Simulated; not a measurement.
# Sr3Co2O7, a composed functional: a self-consistent calculation at fixed positions

Program: an electronic-structure code (development build), plane waves with its own PAW datasets. The cell is a known structure type with other elements put in, at an estimated volume. It was generated, and needn't be a real material.

## Input

Lengths are in Å, energies in eV and positions fractional. Keys for the starting density, mixing and convergence are left out.

```yaml
crystal:
  lattice:
    - [0.0, 3.78267548, 0.0]
    - [3.78267548, 0.0, 0.0]
    - [1.89133774, 1.89133774, -9.98236284]
  atoms:
    - { symbol: Sr, position: [0.5, 0.5, 0.0] }
    - { symbol: Sr, position: [0.31578, 0.31578, 0.36844] }
    - { symbol: Sr, position: [0.68422, 0.68422, 0.63156] }
    - { symbol: Co, position: [0.0963, 0.0963, 0.8074] }
    - { symbol: Co, position: [0.9037, 0.9037, 0.1926] }
    - { symbol: O, position: [0.0, 0.0, 0.0] }
    - { symbol: O, position: [0.1932, 0.1932, 0.6136] }
    - { symbol: O, position: [0.8068, 0.8068, 0.3864] }
    - { symbol: O, position: [0.5949, 0.0949, 0.8102] }
    - { symbol: O, position: [0.0949, 0.5949, 0.8102] }
    - { symbol: O, position: [0.4051, 0.9051, 0.1898] }
    - { symbol: O, position: [0.9051, 0.4051, 0.1898] }
kpoints:
  mp_grid: { grid: [5, 5, 2], shift: [0.5, 0.5, 0.0] }
magnetization:
  spin_polarized: false
scf:
  occupations: { method: methfessel_paxton, width: 0.0733 }
  lower_state_search: "off"
hamiltonian:
  pseudopotentials: { kind: paw }
  xc: { exchange: { pbe: 0.79, rpbe: 0.21 }, correlation: lyp }
basis:
  ecutwfc: 420
```

## Result

- Free energy: -24875.1503 eV per cell, -2072.9292 eV per atom (its zero depends on the PAW datasets)
- Energy extrapolated to zero smearing: -24875.1494 eV per cell
- Valence electrons: 106
- k-points at the start of the run: 18
- Spin: not polarised

Electrons near each atom are the smooth valence density's integral over a sphere (radii in Å: Sr 1.40, Co 1.39, O 0.95). The spheres may overlap, only waves up to 11 Å⁻¹ are summed, and the values aren't ionic charges.

| Atom | Electrons |
|---|---|
| Sr 1 | 8.13 |
| Sr 2 | 8.17 |
| Sr 3 | 8.17 |
| Co 4 | 17.82 |
| Co 5 | 17.82 |
| O 6 | 5.68 |
| O 7 | 5.64 |
| O 8 | 5.64 |
| O 9 | 5.69 |
| O 10 | 5.69 |
| O 11 | 5.69 |
| O 12 | 5.69 |

Long-wave Fourier components of the smooth valence density, as its integral over the cell times exp(-iG·r), in electrons:

| h k l | d, Å | Re | Im |
|---|---|---|---|
| 0 0 1 | 9.982 | 14.0 | 0.00 |
| 0 0 2 | 4.991 | -25.1 | 0.00 |
| 0 1 0 | 3.717 | 20.3 | 0.00 |
| 0 1 1 | 3.717 | 20.3 | 0.00 |
| 1 0 0 | 3.717 | 20.3 | 0.00 |
| 1 0 1 | 3.717 | 20.3 | 0.00 |
| 0 0 3 | 3.328 | -16.5 | 0.00 |
| 0 1 2 | 3.289 | -5.27 | 0.00 |
| 0 1 -1 | 3.289 | -5.27 | 0.00 |
| 1 0 2 | 3.289 | -5.27 | 0.00 |
| 1 0 -1 | 3.289 | -5.27 | 0.00 |
| 0 1 3 | 2.746 | -22.3 | 0.00 |
| 0 1 -2 | 2.746 | -22.3 | 0.00 |
| 1 0 3 | 2.746 | -22.3 | 0.00 |

This state isn't known to be the ground state.
